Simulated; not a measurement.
# Ag2Ga6S4, a composed functional +U: a self-consistent calculation at fixed positions

Program: an electronic-structure code (development build), plane waves with its own PAW datasets. The cell is a known structure type with other elements put in, at an estimated volume. It was generated, and needn't be a real material.

## Input

Lengths are in Å, energies in eV and positions fractional. Keys for the starting density, mixing and convergence are left out.

```yaml
crystal:
  lattice:
    - [0.0, 0.0, 6.599303]
    - [6.105504, 0.0, 0.0]
    - [3.052752, 6.019855, -3.299652]
  atoms:
    - { symbol: Ag, position: [0.0, 0.0, 0.0] }
    - { symbol: Ag, position: [0.5, 0.0, 0.0] }
    - { symbol: Ga, position: [0.25, 0.5, 0.0] }
    - { symbol: Ga, position: [0.75, 0.5, 0.0] }
    - { symbol: S, position: [0.1303, 0.138, 0.2606] }
    - { symbol: S, position: [0.8697, 0.862, 0.7394] }
    - { symbol: S, position: [0.3697, 0.3986, 0.7394] }
    - { symbol: S, position: [0.6303, 0.6014, 0.2606] }
    - { symbol: Ga, position: [0.4797, 0.7703, 0.4594] }
    - { symbol: Ga, position: [0.0203, 0.2297, 0.5406] }
    - { symbol: Ga, position: [0.5203, 0.2297, 0.5406] }
    - { symbol: Ga, position: [0.9797, 0.7703, 0.4594] }
kpoints:
  mp_grid: { grid: [3, 4, 3], shift: [0.0, 0.0, 0.5] }
magnetization:
  spin_polarized: false
scf:
  occupations: { method: methfessel_paxton, width: 0.1065 }
  lower_state_search: "off"
hamiltonian:
  pseudopotentials: { kind: paw }
  xc: { exchange: slater, correlation: lda }
  hubbard:
    projectors: all-electron-ortho-atomic
    sites: [{ species: Ag, l: d, u_eff: 5.54 }]
basis:
  ecutwfc: 420
```

## Result

- Free energy: -40633.2967 eV per cell, -3386.1081 eV per atom (its zero depends on the PAW datasets)
- Energy extrapolated to zero smearing: -40633.2949 eV per cell
- Valence electrons: 140
- k-points at the start of the run: 14
- Spin: not polarised

Electrons near each atom are the smooth valence density's integral over a sphere (radii in Å: Ag 1.40, Ga 1.40, S 1.32). The spheres may overlap, only waves up to 11 Å⁻¹ are summed, and the values aren't ionic charges.

| Atom | Electrons |
|---|---|
| Ag 1 | 18.33 |
| Ag 2 | 18.32 |
| Ga 3 | 11.81 |
| Ga 4 | 11.81 |
| S 5 | 5.39 |
| S 6 | 5.39 |
| S 7 | 5.38 |
| S 8 | 5.38 |
| Ga 9 | 11.85 |
| Ga 10 | 11.85 |
| Ga 11 | 11.85 |
| Ga 12 | 11.85 |

Eigenvalues of the Hubbard occupation matrices (for one spin):

- Ag 1 4d: 0.95 0.99 0.99 0.99 0.99
- Ag 2 4d: 0.95 0.99 0.99 0.99 0.99

Long-wave Fourier components of the smooth valence density, as its integral over the cell times exp(-iG·r), in electrons:

| h k l | d, Å | Re | Im |
|---|---|---|---|
| 0 0 1 | 6.020 | 10.9 | 0.00 |
| 0 1 0 | 5.445 | 14.7 | 0.00 |
| 0 1 1 | 5.445 | 14.7 | 0.00 |
| 1 1 1 | 3.595 | -13.3 | 0.00 |
| 1 1 -1 | 3.595 | 13.4 | 0.00 |
| 1 -1 0 | 3.595 | 13.4 | 0.00 |
| 1 -1 -2 | 3.595 | -13.3 | 0.00 |
| 0 1 2 | 3.354 | -5.15 | 0.00 |
| 0 1 -1 | 3.354 | -5.16 | 0.00 |
| 2 0 -1 | 3.300 | -18.2 | 0.00 |
| 0 2 1 | 3.053 | 70.1 | 0.00 |
| 0 0 2 | 3.010 | 64.8 | 0.00 |
| 2 0 0 | 2.893 | 40.6 | 0.00 |
| 2 0 -2 | 2.893 | 40.6 | 0.00 |

This state isn't known to be the ground state.
